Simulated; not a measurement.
# La4N4, PBE: a self-consistent calculation at fixed positions

Program: an electronic-structure code (development build), plane waves with its own PAW datasets. The cell is a known structure type with other elements put in, at an estimated volume. It was generated, and needn't be a real material.

## Input

Lengths are in Å, energies in eV and positions fractional. Keys for the starting density, mixing and convergence are left out.

```yaml
crystal:
  lattice:
    - [7.854275, 0.0, 0.0]
    - [0.0, 3.739685, 0.0]
    - [0.0, 0.0, 5.642331]
  atoms:
    - { symbol: La, position: [0.1801, 0.25, 0.1136] }
    - { symbol: La, position: [0.3199, 0.75, 0.6136] }
    - { symbol: La, position: [0.6801, 0.25, 0.3864] }
    - { symbol: La, position: [0.8199, 0.75, 0.8864] }
    - { symbol: "N", position: [0.0303, 0.25, 0.6087] }
    - { symbol: "N", position: [0.4697, 0.75, 0.1087] }
    - { symbol: "N", position: [0.5303, 0.25, 0.8913] }
    - { symbol: "N", position: [0.9697, 0.75, 0.3913] }
kpoints:
  mp_grid: { grid: [3, 5, 3], shift: [0.0, 0.5, 0.5] }
magnetization:
  spin_polarized: false
scf:
  occupations: { method: gaussian, width: 0.0531 }
  lower_state_search: "off"
hamiltonian:
  pseudopotentials: { kind: paw }
  xc: pbe
basis:
  ecutwfc: 420
```

## Result

- Free energy: -26534.5599 eV per cell, -3316.8200 eV per atom (its zero depends on the PAW datasets)
- Energy extrapolated to zero smearing: -26534.5535 eV per cell
- Valence electrons: 64
- k-points at the start of the run: 12
- Spin: not polarised

Electrons near each atom are the smooth valence density's integral over a sphere (radii in Å: La 1.40, N 1.02). The spheres may overlap, only waves up to 11 Å⁻¹ are summed, and the values aren't ionic charges.

| Atom | Electrons |
|---|---|
| La 1 | 8.21 |
| La 2 | 8.21 |
| La 3 | 8.21 |
| La 4 | 8.21 |
| N 5 | 4.40 |
| N 6 | 4.40 |
| N 7 | 4.40 |
| N 8 | 4.40 |

Long-wave Fourier components of the smooth valence density, as its integral over the cell times exp(-iG·r), in electrons:

| h k l | d, Å | Re | Im |
|---|---|---|---|
| 1 0 1 | 4.582 | -4.34 | 0.00 |
| 1 0 -1 | 4.582 | -4.34 | 0.00 |
| 2 0 0 | 3.927 | 0.20 | 0.00 |
| 2 0 1 | 3.223 | -5.49 | 0.00 |
| 2 0 -1 | 3.223 | 5.49 | 0.00 |
| 0 1 1 | 3.117 | -2.31 | 0.00 |
| 0 1 -1 | 3.117 | 2.31 | 0.00 |
| 1 1 1 | 2.897 | -8.28 | 0.00 |
| 1 1 -1 | 2.897 | -8.28 | 0.00 |
| 1 -1 1 | 2.897 | 8.28 | 0.00 |
| 1 -1 -1 | 2.897 | 8.28 | 0.00 |
| 0 0 2 | 2.821 | 4.39 | 0.00 |
| 2 1 0 | 2.708 | -14.7 | 0.00 |
| 2 -1 0 | 2.708 | 14.7 | 0.00 |

This state isn't known to be the ground state.
